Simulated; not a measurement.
# Rh3Cr3As3, r2SCAN: a self-consistent calculation at fixed positions

Program: an electronic-structure code (development build), plane waves with its own PAW datasets. The cell is strained, with displaced atoms. It was generated, and needn't be a real material.

## Input

Lengths are in Å, energies in eV and positions fractional. Keys for the starting density, mixing and convergence are left out.

```yaml
crystal:
  lattice:
    - [6.311369, -0.097579, -0.132248]
    - [-3.24019, 5.745359, -0.021008]
    - [-0.07702, -0.058595, 3.661616]
  atoms:
    - { symbol: Rh, position: [0.241709, 0.991155, 0.96869] }
    - { symbol: Rh, position: [0.698371, 0.684871, 0.974263] }
    - { symbol: Rh, position: [0.98602, 0.235391, 0.081699] }
    - { symbol: Cr, position: [0.599601, 0.996751, 0.493283] }
    - { symbol: Cr, position: [0.386062, 0.363534, 0.452391] }
    - { symbol: Cr, position: [0.019573, 0.625279, 0.497817] }
    - { symbol: As, position: [0.992926, 0.028571, 0.545507] }
    - { symbol: As, position: [0.316265, 0.633207, 0.979431] }
    - { symbol: As, position: [0.607807, 0.323078, 0.034551] }
kpoints:
  mp_grid: { grid: [4, 3, 5], shift: [0.0, 0.5, 0.0] }
magnetization:
  spin_polarized: false
scf:
  occupations: { method: fermi_dirac }
  lower_state_search: "off"
hamiltonian:
  pseudopotentials: { kind: paw }
  xc: r2scan
basis:
  ecutwfc: 500
```

## Result

- Free energy: -43984.5747 eV per cell, -4887.1750 eV per atom (its zero depends on the PAW datasets)
- Energy extrapolated to zero smearing: -43984.3635 eV per cell
- Valence electrons: 138
- k-points at the start of the run: 31
- Spin: not polarised

Electrons near each atom are the smooth valence density's integral over a sphere (radii in Å: Rh 1.40, Cr 1.40, As 1.40). The spheres may overlap, only waves up to 11 Å⁻¹ are summed, and the values aren't ionic charges.

| Atom | Electrons |
|---|---|
| Rh 1 | 16.73 |
| Rh 2 | 16.71 |
| Rh 3 | 16.75 |
| Cr 4 | 13.20 |
| Cr 5 | 13.73 |
| Cr 6 | 13.15 |
| As 7 | 15.05 |
| As 8 | 14.58 |
| As 9 | 14.99 |

Long-wave Fourier components of the smooth valence density, as its integral over the cell times exp(-iG·r), in electrons:

| h k l | d, Å | Re | Im |
|---|---|---|---|
| 0 1 0 | 5.692 | 4.12 | -5.08 |
| 1 -1 0 | 5.590 | 12.0 | -1.09 |
| 1 0 0 | 5.444 | 1.25 | -5.01 |
| 0 0 1 | 3.658 | 15.3 | -3.21 |
| 1 -2 0 | 3.297 | 0.51 | 7.30 |
| 1 1 0 | 3.207 | 10.6 | -0.69 |
| 2 -1 0 | 3.152 | -0.03 | 11.4 |
| 0 1 -1 | 3.123 | 1.26 | -4.20 |
| 1 0 -1 | 3.112 | -11.8 | -2.08 |
| 1 -1 -1 | 3.092 | -2.51 | -5.46 |
| 0 1 1 | 3.033 | -21.9 | 6.64 |
| 1 -1 1 | 3.030 | 4.35 | -1.30 |
| 1 0 1 | 2.965 | -8.04 | -0.89 |
| 0 2 0 | 2.846 | 2.88 | -13.4 |

This state isn't known to be the ground state.
